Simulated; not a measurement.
# CsHgF3, PBE: a self-consistent calculation at fixed positions

Program: an electronic-structure code (development build), plane waves with its own PAW datasets. The cell is strained, with displaced atoms. It was generated, and needn't be a real material.

## Input

Lengths are in Å, energies in eV and positions fractional. Keys for the starting density, mixing and convergence are left out.

```yaml
crystal:
  lattice:
    - [4.645344, 0.063657, 0.023304]
    - [0.063657, 4.734033, 0.063431]
    - [0.023304, 0.063431, 4.519354]
  atoms:
    - { symbol: Cs, position: [0.000344, 0.009869, 0.024511] }
    - { symbol: Hg, position: [0.504831, 0.528989, 0.488896] }
    - { symbol: F, position: [0.985708, 0.486846, 0.551833] }
    - { symbol: F, position: [0.516139, 0.014854, 0.503206] }
    - { symbol: F, position: [0.512797, 0.490117, 0.029502] }
kpoints:
  mp_grid: { grid: [4, 4, 4], shift: [0.0, 0.0, 0.5] }
magnetization:
  spin_polarized: false
scf:
  occupations: { method: fermi_dirac }
  lower_state_search: "off"
hamiltonian:
  pseudopotentials: { kind: paw }
  xc: pbe
basis:
  ecutwfc: 420
```

## Result

- Free energy: -21910.6827 eV per cell, -4382.1365 eV per atom (its zero depends on the PAW datasets)
- Energy extrapolated to zero smearing: -21910.6825 eV per cell
- Valence electrons: 50
- k-points at the start of the run: 32
- Spin: not polarised

Electrons near each atom are the smooth valence density's integral over a sphere (radii in Å: Cs 1.40, Hg 1.40, F 0.96). The spheres may overlap, only waves up to 11 Å⁻¹ are summed, and the values aren't ionic charges.

| Atom | Electrons |
|---|---|
| Cs 1 | 6.69 |
| Hg 2 | 18.41 |
| F 3 | 6.65 |
| F 4 | 6.64 |
| F 5 | 6.67 |

Long-wave Fourier components of the smooth valence density, as the integral over the cell of the density times exp(-iG·r), in electrons:

| h k l | d, Å | Re | Im |
|---|---|---|---|
| 0 1 0 | 4.731 | -16.7 | 1.03 |
| 1 0 0 | 4.644 | -16.9 | 2.21 |
| 0 0 1 | 4.518 | -16.7 | -0.91 |
| 1 1 0 | 3.360 | 11.2 | -3.06 |
| 0 1 1 | 3.313 | 11.0 | -2.31 |
| 1 -1 0 | 3.271 | 10.8 | 1.42 |
| 1 0 1 | 3.254 | 11.3 | 2.14 |
| 0 1 -1 | 3.224 | 10.2 | -1.67 |
| 1 0 -1 | 3.223 | 11.3 | -4.16 |
| 1 1 1 | 2.731 | 6.29 | -1.84 |
| 1 -1 -1 | 2.664 | 6.08 | 1.49 |
| 1 1 -1 | 2.663 | 6.04 | 5.75 |
| 1 -1 1 | 2.634 | 6.04 | -6.05 |
| 0 2 0 | 2.366 | 24.6 | -3.27 |

This state isn't known to be the ground state.
